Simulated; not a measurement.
# SbO6EuBa2, PBE: a self-consistent calculation at fixed positions

Program: an electronic-structure code (development build), plane waves with its own PAW datasets. The cell is strained, with displaced atoms. It was generated, and needn't be a real material.

## Input

Lengths are in Å, energies in eV and positions fractional. Keys for the starting density, mixing and convergence are left out.

```yaml
crystal:
  lattice:
    - [-0.060731, 4.29897, 4.389442]
    - [4.308563, -0.02798, 4.356691]
    - [4.359498, 4.317155, -0.078916]
  atoms:
    - { symbol: Sb, position: [0.983796, 0.009311, 0.023689] }
    - { symbol: O, position: [0.793876, 0.238561, 0.207138] }
    - { symbol: O, position: [0.257149, 0.758749, 0.227142] }
    - { symbol: O, position: [0.223093, 0.757779, 0.757082] }
    - { symbol: O, position: [0.776173, 0.204737, 0.800289] }
    - { symbol: O, position: [0.25067, 0.22044, 0.737325] }
    - { symbol: O, position: [0.768943, 0.781737, 0.189486] }
    - { symbol: Eu, position: [0.495615, 0.462507, 0.527595] }
    - { symbol: Ba, position: [0.240471, 0.286261, 0.244659] }
    - { symbol: Ba, position: [0.766762, 0.73655, 0.764058] }
kpoints:
  mp_grid: { grid: [4, 4, 4], shift: [0.0, 0.5, 0.0] }
magnetization:
  spin_polarized: false
scf:
  occupations: { method: gaussian, width: 0.1181 }
  lower_state_search: "off"
hamiltonian:
  pseudopotentials: { kind: paw }
  xc: pbe
basis:
  ecutwfc: 420
```

## Result

- Free energy: -30556.5680 eV per cell, -3055.6568 eV per atom (its zero depends on the PAW datasets)
- Energy extrapolated to zero smearing: -30556.4787 eV per cell
- Valence electrons: 88
- k-points at the start of the run: 32
- Spin: not polarised

Electrons near each atom are the smooth valence density's integral over a sphere (radii in Å: Sb 1.40, O 0.95, Eu 1.40, Ba 1.40). The spheres may overlap, only waves up to 11 Å⁻¹ are summed, and the values aren't ionic charges.

| Atom | Electrons |
|---|---|
| Sb 1 | 14.11 |
| O 2 | 5.80 |
| O 3 | 5.63 |
| O 4 | 5.59 |
| O 5 | 5.75 |
| O 6 | 5.66 |
| O 7 | 5.66 |
| Eu 8 | 14.85 |
| Ba 9 | 7.33 |
| Ba 10 | 7.34 |

Long-wave Fourier components of the smooth valence density, as its integral over the cell times exp(-iG·r), in electrons:

| h k l | d, Å | Re | Im |
|---|---|---|---|
| 0 0 1 | 5.097 | 5.23 | 0.93 |
| 1 0 0 | 5.069 | 3.23 | 0.52 |
| 0 1 0 | 5.020 | 1.48 | -3.31 |
| 1 1 1 | 4.977 | 0.96 | -2.26 |
| 1 1 0 | 4.411 | 22.7 | 5.21 |
| 0 1 1 | 4.363 | 22.7 | 1.01 |
| 1 0 1 | 4.322 | 23.2 | 2.65 |
| 1 0 -1 | 3.142 | 17.8 | 8.24 |
| 0 1 -1 | 3.104 | 17.3 | 3.88 |
| 1 -1 0 | 3.074 | 16.7 | 1.77 |
| 2 1 1 | 3.071 | 16.6 | 0.98 |
| 1 1 2 | 3.067 | 16.3 | -0.86 |
| 1 2 1 | 3.063 | 16.1 | -1.42 |
| 1 1 -1 | 2.679 | 1.52 | -1.24 |

This state isn't known to be the ground state.
